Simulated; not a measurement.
# BO4GeLiAs2La2, a composed functional: a self-consistent calculation at fixed positions

Program: an electronic-structure code (development build), plane waves with its own PAW datasets. The cell is a stack of two films. It was generated, and needn't be a real material.

## Input

Lengths are in Å, energies in eV and positions fractional. Keys for the starting density, mixing and convergence are left out.

```yaml
crystal:
  lattice:
    - [4.497073, -0.052055, -0.028366]
    - [2.202154, 3.852104, -0.023598]
    - [-0.07079, -0.026368, 11.304374]
  atoms:
    - { symbol: B, position: [0.455847, 0.240741, 0.191501] }
    - { symbol: O, position: [0.609515, 0.270834, 0.068766] }
    - { symbol: O, position: [0.378512, 0.970267, 0.172408] }
    - { symbol: O, position: [0.153065, 0.526782, 0.223699] }
    - { symbol: O, position: [0.704192, 0.17153, 0.294144] }
    - { symbol: Ge, position: [0.134787, 0.873494, 0.281938] }
    - { symbol: Li, position: [0.797649, 0.57056, 0.096069] }
    - { symbol: As, position: [0.725637, 0.133374, 0.594062] }
    - { symbol: As, position: [0.041089, 0.475179, 0.888114] }
    - { symbol: La, position: [0.053802, 0.472585, 0.441106] }
    - { symbol: La, position: [0.385132, 0.809673, 0.740232] }
kpoints:
  mp_grid: { grid: [5, 5, 2], shift: [0.5, 0.0, 0.5] }
magnetization:
  spin_polarized: false
scf:
  occupations: { method: fermi_dirac, width: 0.0119 }
  lower_state_search: "off"
hamiltonian:
  pseudopotentials: { kind: paw }
  xc: { exchange: slater, correlation: vwn5 }
basis:
  ecutwfc: 420
```

## Result

- Free energy: -28495.0787 eV per cell, -2590.4617 eV per atom (its zero depends on the PAW datasets)
- Energy extrapolated to zero smearing: -28495.0763 eV per cell
- Valence electrons: 96
- k-points at the start of the run: 25
- Spin: not polarised

Electrons near each atom are the smooth valence density's integral over a sphere (radii in Å: B 1.15, O 0.95, Ge 1.40, Li 1.40, As 1.40, La 1.40). The spheres may overlap, only waves up to 11 Å⁻¹ are summed, and the values aren't ionic charges.

| Atom | Electrons |
|---|---|
| B 1 | 5.13 |
| O 2 | 5.54 |
| O 3 | 5.85 |
| O 4 | 6.07 |
| O 5 | 5.82 |
| Ge 6 | 14.95 |
| Li 7 | 3.24 |
| As 8 | 14.14 |
| As 9 | 13.80 |
| La 10 | 8.22 |
| La 11 | 8.19 |

Long-wave Fourier components of the smooth valence density, as its integral over the cell times exp(-iG·r), in electrons:

| h k l | d, Å | Re | Im |
|---|---|---|---|
| 0 0 1 | 11.304 | -2.77 | -12.7 |
| 0 0 2 | 5.652 | -16.2 | -1.72 |
| 1 0 0 | 3.930 | 10.6 | -3.28 |
| 0 1 0 | 3.877 | 0.52 | -6.88 |
| 1 1 0 | 3.850 | 3.40 | 12.7 |
| 0 0 3 | 3.768 | -3.00 | 21.4 |
| 1 0 -1 | 3.722 | 9.25 | -5.01 |
| 1 0 1 | 3.702 | -10.4 | -9.32 |
| 0 1 -1 | 3.673 | -15.3 | 9.01 |
| 0 1 1 | 3.662 | -10.3 | -4.79 |
| 1 1 -1 | 3.659 | -17.7 | 2.36 |
| 1 1 1 | 3.630 | -7.53 | -15.5 |
| 1 0 -2 | 3.240 | -12.8 | -4.97 |
| 1 0 2 | 3.214 | 14.2 | 38.6 |

This state isn't known to be the ground state.
